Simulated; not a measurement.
# Sm2Zn2Sn2, a composed functional: a self-consistent calculation at fixed positions

Program: an electronic-structure code (development build), plane waves with its own PAW datasets. The cell is a known structure type with other elements put in, then strained and with its atoms displaced. It was generated, and needn't be a real material.

## Input

Lengths are in Å, energies in eV and positions fractional. Keys for the starting density, mixing and convergence are left out.

```yaml
crystal:
  lattice:
    - [2.371918, 4.126178, -0.004928]
    - [-2.371151, 4.125735, 0.014292]
    - [-0.030908, 0.008694, 7.640433]
  atoms:
    - { symbol: Sm, position: [0.033361, 0.985694, 0.221378] }
    - { symbol: Sm, position: [0.974196, 0.062145, 0.773652] }
    - { symbol: Zn, position: [0.278431, 0.355958, 0.02921] }
    - { symbol: Zn, position: [0.638108, 0.6373, 0.616535] }
    - { symbol: Sn, position: [0.229054, 0.370716, 0.433481] }
    - { symbol: Sn, position: [0.705138, 0.676354, 0.994683] }
kpoints:
  mp_grid: { grid: [5, 5, 3], shift: [0.0, 0.5, 0.5] }
magnetization:
  spin_polarized: false
scf:
  occupations: { method: gaussian, width: 0.0118 }
  lower_state_search: "off"
hamiltonian:
  pseudopotentials: { kind: paw }
  xc: { exchange: pbe, correlation: none }
basis:
  ecutwfc: 420
```

## Result

- Free energy: -34750.2296 eV per cell, -5791.7049 eV per atom (its zero depends on the PAW datasets)
- Energy extrapolated to zero smearing: -34750.2290 eV per cell
- Valence electrons: 84
- k-points at the start of the run: 38
- Spin: not polarised

Electrons near each atom are the smooth valence density's integral over a sphere (radii in Å: Sm 1.40, Zn 1.40, Sn 1.40). The spheres may overlap, only waves up to 11 Å⁻¹ are summed, and the values aren't ionic charges.

| Atom | Electrons |
|---|---|
| Sm 1 | 13.80 |
| Sm 2 | 13.78 |
| Zn 3 | 11.45 |
| Zn 4 | 11.25 |
| Sn 5 | 12.33 |
| Sn 6 | 12.51 |

Long-wave Fourier components of the smooth valence density, as its integral over the cell times exp(-iG·r), in electrons:

| h k l | d, Å | Re | Im |
|---|---|---|---|
| 0 0 1 | 7.640 | 8.40 | 0.80 |
| 1 1 0 | 4.126 | -2.01 | -7.20 |
| 1 0 0 | 4.112 | 12.3 | -3.03 |
| 0 1 0 | 4.112 | -2.70 | -1.75 |
| 0 0 2 | 3.820 | 6.29 | -5.55 |
| 1 1 1 | 3.634 | 9.39 | 4.50 |
| 0 1 1 | 3.633 | -0.53 | 0.77 |
| 1 0 -1 | 3.630 | 16.7 | 7.54 |
| 1 1 -1 | 3.627 | -12.6 | -1.36 |
| 1 0 1 | 3.612 | -11.9 | -0.86 |
| 0 1 -1 | 3.608 | 8.15 | 3.11 |
| 0 1 2 | 2.810 | -18.2 | 2.33 |
| 1 0 -2 | 2.807 | -25.8 | -10.1 |
| 1 1 2 | 2.806 | -38.5 | 2.97 |

A later search on this cell and these settings reached a state 3.0 meV per atom lower, so the state above isn't the ground state.
